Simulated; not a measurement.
# C3NH7, PBE: a self-consistent calculation at fixed positions

Program: an electronic-structure code (development build), plane waves with its own PAW datasets. The system is an isolated atom, molecule or cluster in a periodic box.

## Input

Lengths are in Å, energies in eV and positions fractional. Keys for the starting density, mixing and convergence are left out.

```yaml
crystal:
  lattice:
    - [11.198587, 0.0, 0.0]
    - [0.0, 11.106968, 0.0]
    - [0.0, 0.0, 12.318927]
  atoms:
    - { symbol: C, position: [0.437752458, 0.516395431, 0.609273259] }
    - { symbol: "N", position: [0.449026957, 0.591708402, 0.519775549] }
    - { symbol: C, position: [0.495758984, 0.565260233, 0.432828587] }
    - { symbol: C, position: [0.557100035, 0.446868664, 0.414363422] }
    - { symbol: H, position: [0.417064861, 0.424271208, 0.583386422] }
    - { symbol: H, position: [0.368835751, 0.540105349, 0.664707894] }
    - { symbol: H, position: [0.523049727, 0.523319496, 0.656322972] }
    - { symbol: H, position: [0.496004851, 0.628121809, 0.36035436] }
    - { symbol: H, position: [0.585701211, 0.442128893, 0.335292106] }
    - { symbol: H, position: [0.631164249, 0.437010927, 0.472848238] }
    - { symbol: H, position: [0.49948025, 0.371878191, 0.432565929] }
kpoints:
  mp_grid: { grid: [1, 1, 1], shift: [0.0, 0.0, 0.0] }
magnetization:
  spin_polarized: false
scf:
  occupations: { method: fixed }
  lower_state_search: "off"
hamiltonian:
  pseudopotentials: { kind: paw }
  xc: pbe
basis:
  ecutwfc: 420
```

## Result

- Free energy: -1248.2757 eV per cell, -113.4796 eV per atom (its zero depends on the PAW datasets)
- Valence electrons: 24
- k-points at the start of the run: 1
- Spin: not polarised

Electrons near each atom are the smooth valence density's integral over a sphere (radii in Å: C 1.06, N 1.02, H 0.66). The spheres may overlap, only waves up to 11 Å⁻¹ are summed, and the values aren't ionic charges.

| Atom | Electrons |
|---|---|
| C 1 | 4.84 |
| N 2 | 5.61 |
| C 3 | 4.95 |
| C 4 | 4.75 |
| H 5 | 0.88 |
| H 6 | 0.92 |
| H 7 | 0.84 |
| H 8 | 0.83 |
| H 9 | 0.96 |
| H 10 | 0.85 |
| H 11 | 0.89 |

Long-wave Fourier components of the smooth valence density, as its integral over the cell times exp(-iG·r), in electrons:

| h k l | d, Å | Re | Im |
|---|---|---|---|
| 0 0 1 | 12.319 | -19.6 | -0.51 |
| 1 0 0 | 11.199 | -21.5 | -1.69 |
| 0 1 0 | 11.107 | -20.8 | 2.66 |
| 1 0 1 | 8.286 | 20.5 | 2.10 |
| 1 0 -1 | 8.286 | 14.7 | 0.68 |
| 0 1 1 | 8.249 | 16.1 | -2.35 |
| 0 1 -1 | 8.249 | 17.7 | -2.48 |
| 1 1 0 | 7.886 | 20.5 | -1.18 |
| 1 -1 0 | 7.886 | 16.7 | 4.03 |
| 1 1 1 | 6.642 | -18.9 | 0.73 |
| 1 1 -1 | 6.642 | -14.7 | 1.72 |
| 1 -1 1 | 6.642 | -16.9 | -3.56 |
| 1 -1 -1 | 6.642 | -10.3 | -3.44 |
| 0 0 2 | 6.160 | 9.75 | 1.38 |

This state isn't known to be the ground state.
